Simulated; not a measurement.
# GdCu, a composed functional: a self-consistent calculation at fixed positions

Program: an electronic-structure code (development build), plane waves with its own PAW datasets. The cell is a known structure type with other elements put in, at an estimated volume. It was generated, and needn't be a real material.

## Input

Lengths are in Å, energies in eV and positions fractional. Keys for the starting density, mixing and convergence are left out.

```yaml
crystal:
  lattice:
    - [3.59949191, 0.0, 0.0]
    - [0.0, 3.59949191, 0.0]
    - [0.0, 0.0, 3.59949191]
  atoms:
    - { symbol: Gd, position: [0.5, 0.5, 0.5], spin: 7.0 }
    - { symbol: Cu, position: [0.0, 0.0, 0.0], spin: -1.0 }
kpoints:
  mp_grid: { grid: [5, 5, 5], shift: [0, 0, 0] }
magnetization:
  spin_polarized: true
scf:
  occupations: { method: gaussian, width: 0.0378 }
hamiltonian:
  pseudopotentials: { kind: paw }
  xc: { preset: r2scan0, exx: 0.057 }
basis:
  ecutwfc: 500
```

## Result

- Free energy: -15976.6843 eV per cell, -7988.3421 eV per atom (its zero depends on the PAW datasets)
- Energy extrapolated to zero smearing: -15976.6839 eV per cell
- Valence electrons: 37
- k-points at the start of the run: 10
- Spin: collinear
- Total spin moment of the cell: about 7.1 μB

Electrons near each atom are the smooth valence density's integral over a sphere (radii in Å: Gd 1.40, Cu 1.40). The spheres may overlap, only waves up to 11 Å⁻¹ are summed, and the values aren't ionic charges. The spin moments are the program's own, from other spheres that don't overlap.

| Atom | Electrons | Spin moment, μB |
|---|---|---|
| Gd 1 | 15.67 | 7.06 |
| Cu 2 | 18.35 | -0.06 |

Long-wave Fourier components of the smooth valence density, as its integral over the cell times exp(-iG·r), in electrons:

| h k l | d, Å | Re | Im |
|---|---|---|---|
| 0 0 1 | 3.599 | 3.89 | 0.00 |
| 0 1 0 | 3.599 | 3.89 | 0.00 |
| 1 0 0 | 3.599 | 3.89 | 0.00 |
| 0 1 1 | 2.545 | 22.2 | 0.00 |
| 0 1 -1 | 2.545 | 22.2 | 0.00 |
| 1 0 1 | 2.545 | 22.2 | 0.00 |
| 1 0 -1 | 2.545 | 22.2 | 0.00 |
| 1 1 0 | 2.545 | 22.2 | 0.00 |
| 1 -1 0 | 2.545 | 22.2 | 0.00 |
| 1 1 1 | 2.078 | 4.66 | 0.00 |
| 1 1 -1 | 2.078 | 4.66 | 0.00 |
| 1 -1 1 | 2.078 | 4.66 | 0.00 |
| 1 -1 -1 | 2.078 | 4.67 | 0.00 |
| 0 0 2 | 1.800 | 15.8 | 0.00 |

This state isn't known to be the ground state.
